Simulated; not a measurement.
# Na2H2F4O2KAu, PBE: a self-consistent calculation at fixed positions

Program: an electronic-structure code (development build), plane waves with its own PAW datasets. The cell is a stack of two films. It was generated, and needn't be a real material.

## Input

Lengths are in Å, energies in eV and positions fractional. Keys for the starting density, mixing and convergence are left out.

```yaml
crystal:
  lattice:
    - [3.352394, -0.079546, 0.059979]
    - [-0.977688, 3.352556, -0.09391]
    - [0.291211, -0.371345, 15.065752]
  atoms:
    - { symbol: Na, position: [0.231224, 0.734929, 0.10664] }
    - { symbol: Na, position: [0.878039, 0.047746, 0.394721] }
    - { symbol: H, position: [0.539086, 0.394983, 0.248732] }
    - { symbol: H, position: [0.224845, 0.718744, 0.531819] }
    - { symbol: F, position: [0.562284, 0.374848, 0.173272] }
    - { symbol: F, position: [0.20432, 0.685989, 0.457663] }
    - { symbol: F, position: [0.899534, 0.101517, 0.042996] }
    - { symbol: F, position: [0.574825, 0.405275, 0.328865] }
    - { symbol: O, position: [0.063831, 0.969844, 0.842412] }
    - { symbol: O, position: [0.06076, 0.957257, 0.649018] }
    - { symbol: K, position: [0.6075, 0.470986, 0.926043] }
    - { symbol: Au, position: [0.56332, 0.956816, 0.737792] }
kpoints:
  mp_grid: { grid: [6, 5, 2], shift: [0.5, 0.0, 0.5] }
magnetization:
  spin_polarized: false
scf:
  occupations: { method: fermi_dirac }
  lower_state_search: "off"
hamiltonian:
  pseudopotentials: { kind: paw }
  xc: pbe
basis:
  ecutwfc: 420
```

## Result

- Free energy: -22061.9366 eV per cell, -1838.4947 eV per atom (its zero depends on the PAW datasets)
- Energy extrapolated to zero smearing: -22061.9267 eV per cell
- Valence electrons: 88
- k-points at the start of the run: 30
- Spin: not polarised

Electrons near each atom are the smooth valence density's integral over a sphere (radii in Å: Na 1.40, H 0.66, F 0.96, O 0.95, K 1.40, Au 1.40). The spheres may overlap, only waves up to 11 Å⁻¹ are summed, and the values aren't ionic charges.

| Atom | Electrons |
|---|---|
| Na 1 | 8.43 |
| Na 2 | 8.44 |
| H 3 | 0.83 |
| H 4 | 0.64 |
| F 5 | 6.77 |
| F 6 | 6.74 |
| F 7 | 6.71 |
| F 8 | 6.76 |
| O 9 | 5.46 |
| O 10 | 5.45 |
| K 11 | 7.97 |
| Au 12 | 17.62 |

Long-wave Fourier components of the smooth valence density, as its integral over the cell times exp(-iG·r), in electrons:

| h k l | d, Å | Re | Im |
|---|---|---|---|
| 0 0 1 | 15.046 | 5.13 | 4.59 |
| 0 0 2 | 7.523 | -8.47 | 3.07 |
| 0 0 3 | 5.015 | 3.91 | -26.7 |
| 0 0 4 | 3.761 | -7.04 | 8.82 |
| 0 1 0 | 3.326 | 14.6 | 3.82 |
| 0 1 -1 | 3.280 | 3.60 | -24.4 |
| 0 1 1 | 3.216 | -12.2 | 16.9 |
| 1 0 0 | 3.196 | -5.63 | 4.94 |
| 1 0 1 | 3.140 | -4.12 | 0.71 |
| 1 0 -1 | 3.112 | -2.74 | 3.79 |
| 0 1 -2 | 3.096 | -14.0 | 5.96 |
| 0 0 5 | 3.009 | -6.52 | 5.81 |
| 0 1 2 | 2.990 | -3.16 | -0.06 |
| 1 0 2 | 2.965 | 9.06 | -5.81 |

This state isn't known to be the ground state.
